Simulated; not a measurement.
# Zn2O2CaSb2, PBE: a self-consistent calculation at fixed positions

Program: an electronic-structure code (development build), plane waves with its own PAW datasets. The cell is a known structure type with other elements put in, at an estimated volume. It was generated, and needn't be a real material.

## Input

Lengths are in Å, energies in eV and positions fractional. Keys for the starting density, mixing and convergence are left out.

```yaml
crystal:
  lattice:
    - [2.74438, 4.753404, 0.0]
    - [-2.74438, 4.753404, 0.0]
    - [0.0, 0.0, 8.12718]
  atoms:
    - { symbol: Zn, position: [0.6667, 0.6666, 0.7] }
    - { symbol: Zn, position: [0.3333, 0.3334, 0.3] }
    - { symbol: O, position: [0.6667, 0.6666, 0.45] }
    - { symbol: O, position: [0.3333, 0.3334, 0.55] }
    - { symbol: Ca, position: [0.0, 0.0, 0.0] }
    - { symbol: Sb, position: [0.6667, 0.6666, 0.25] }
    - { symbol: Sb, position: [0.3333, 0.3334, 0.75] }
kpoints:
  mp_grid: { grid: [4, 4, 3], shift: [0.0, 0.0, 0.5] }
magnetization:
  spin_polarized: false
scf:
  occupations: { method: fermi_dirac }
  lower_state_search: "off"
hamiltonian:
  pseudopotentials: { kind: paw }
  xc: pbe
basis:
  ecutwfc: 420
```

## Result

- Free energy: -22552.5767 eV per cell, -3221.7967 eV per atom (its zero depends on the PAW datasets)
- Energy extrapolated to zero smearing: -22552.5202 eV per cell
- Valence electrons: 76
- k-points at the start of the run: 17
- Spin: not polarised

Electrons near each atom are the smooth valence density's integral over a sphere (radii in Å: Zn 1.40, O 0.95, Ca 1.40, Sb 1.40). The spheres may overlap, only waves up to 11 Å⁻¹ are summed, and the values aren't ionic charges.

| Atom | Electrons |
|---|---|
| Zn 1 | 10.96 |
| Zn 2 | 10.96 |
| O 3 | 5.94 |
| O 4 | 5.94 |
| Ca 5 | 8.22 |
| Sb 6 | 14.02 |
| Sb 7 | 14.02 |

Long-wave Fourier components of the smooth valence density, as its integral over the cell times exp(-iG·r), in electrons:

| h k l | d, Å | Re | Im |
|---|---|---|---|
| 0 0 1 | 8.127 | -9.14 | 0.00 |
| 0 1 0 | 4.753 | -20.0 | 0.00 |
| 1 0 0 | 4.753 | -20.0 | 0.00 |
| 1 1 0 | 4.753 | -20.0 | 0.00 |
| 0 1 1 | 4.103 | 20.4 | 0.00 |
| 0 1 -1 | 4.103 | 8.95 | 0.00 |
| 1 0 1 | 4.103 | 20.3 | 0.00 |
| 1 0 -1 | 4.103 | 8.94 | 0.00 |
| 1 1 1 | 4.103 | 8.94 | 0.00 |
| 1 1 -1 | 4.103 | 20.3 | 0.00 |
| 0 0 2 | 4.064 | -22.2 | 0.00 |
| 0 1 2 | 3.089 | 22.0 | 0.00 |
| 0 1 -2 | 3.089 | 13.9 | 0.00 |
| 1 0 2 | 3.089 | 22.0 | 0.00 |

This state isn't known to be the ground state.
